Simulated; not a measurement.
# Gd2VO4, r2SCAN: a self-consistent calculation at fixed positions

Program: an electronic-structure code (development build), plane waves with its own PAW datasets. The cell is a known structure type with other elements put in, at an estimated volume. It was generated, and needn't be a real material.

## Input

Lengths are in Å, energies in eV and positions fractional. Keys for the starting density, mixing and convergence are left out.

```yaml
crystal:
  lattice:
    - [0.0, 3.791053, 0.0]
    - [3.791053, 0.0, 0.0]
    - [1.895527, 1.895527, -6.223201]
  atoms:
    - { symbol: Gd, position: [0.35438, 0.35438, 0.29124] }
    - { symbol: Gd, position: [0.64562, 0.64562, 0.70876] }
    - { symbol: V, position: [0.0, 0.0, 0.0] }
    - { symbol: O, position: [0.5, 0.0, 0.0] }
    - { symbol: O, position: [0.0, 0.5, 0.0] }
    - { symbol: O, position: [0.15778, 0.15778, 0.68444] }
    - { symbol: O, position: [0.84222, 0.84222, 0.31556] }
kpoints:
  mp_grid: { grid: [5, 5, 3], shift: [0.0, 0.0, 0.0] }
magnetization:
  spin_polarized: false
scf:
  occupations: { method: fermi_dirac, width: 0.04 }
  lower_state_search: standard
hamiltonian:
  pseudopotentials: { kind: paw }
  xc: r2scan
basis:
  ecutwfc: 500
```

## Result

- Free energy: -23879.4175 eV per cell, -3411.3454 eV per atom (its zero depends on the PAW datasets)
- Energy extrapolated to zero smearing: -23879.4034 eV per cell
- Valence electrons: 73
- k-points at the start of the run: 38 (the crystal's symmetry wasn't imposed)
- Spin: not polarised

Electrons near each atom are the smooth valence density's integral over a sphere (radii in Å: Gd 1.40, V 1.40, O 0.95). The spheres may overlap, only waves up to 11 Å⁻¹ are summed, and the values aren't ionic charges.

| Atom | Electrons |
|---|---|
| Gd 1 | 15.83 |
| Gd 2 | 15.83 |
| V 3 | 13.67 |
| O 4 | 5.82 |
| O 5 | 5.83 |
| O 6 | 5.70 |
| O 7 | 5.70 |

Long-wave Fourier components of the smooth valence density, as its integral over the cell times exp(-iG·r), in electrons:

| h k l | d, Å | Re | Im |
|---|---|---|---|
| 0 0 1 | 6.223 | 10.3 | 0.00 |
| 0 1 1 | 3.627 | -0.08 | 0.00 |
| 1 0 1 | 3.627 | -0.08 | 0.00 |
| 0 1 0 | 3.627 | -0.08 | 0.00 |
| 1 0 0 | 3.627 | -0.08 | 0.00 |
| 0 0 2 | 3.112 | -7.61 | 0.00 |
| 0 1 2 | 2.799 | 17.7 | 0.00 |
| 1 0 2 | 2.799 | 17.7 | 0.00 |
| 0 1 -1 | 2.799 | 17.7 | 0.00 |
| 1 0 -1 | 2.799 | 17.7 | 0.00 |
| 1 -1 0 | 2.681 | 26.8 | 0.00 |
| 1 1 1 | 2.681 | 26.8 | 0.00 |
| 1 1 2 | 2.462 | -8.42 | 0.00 |
| 1 -1 1 | 2.462 | -8.42 | 0.00 |

This state isn't known to be the ground state.
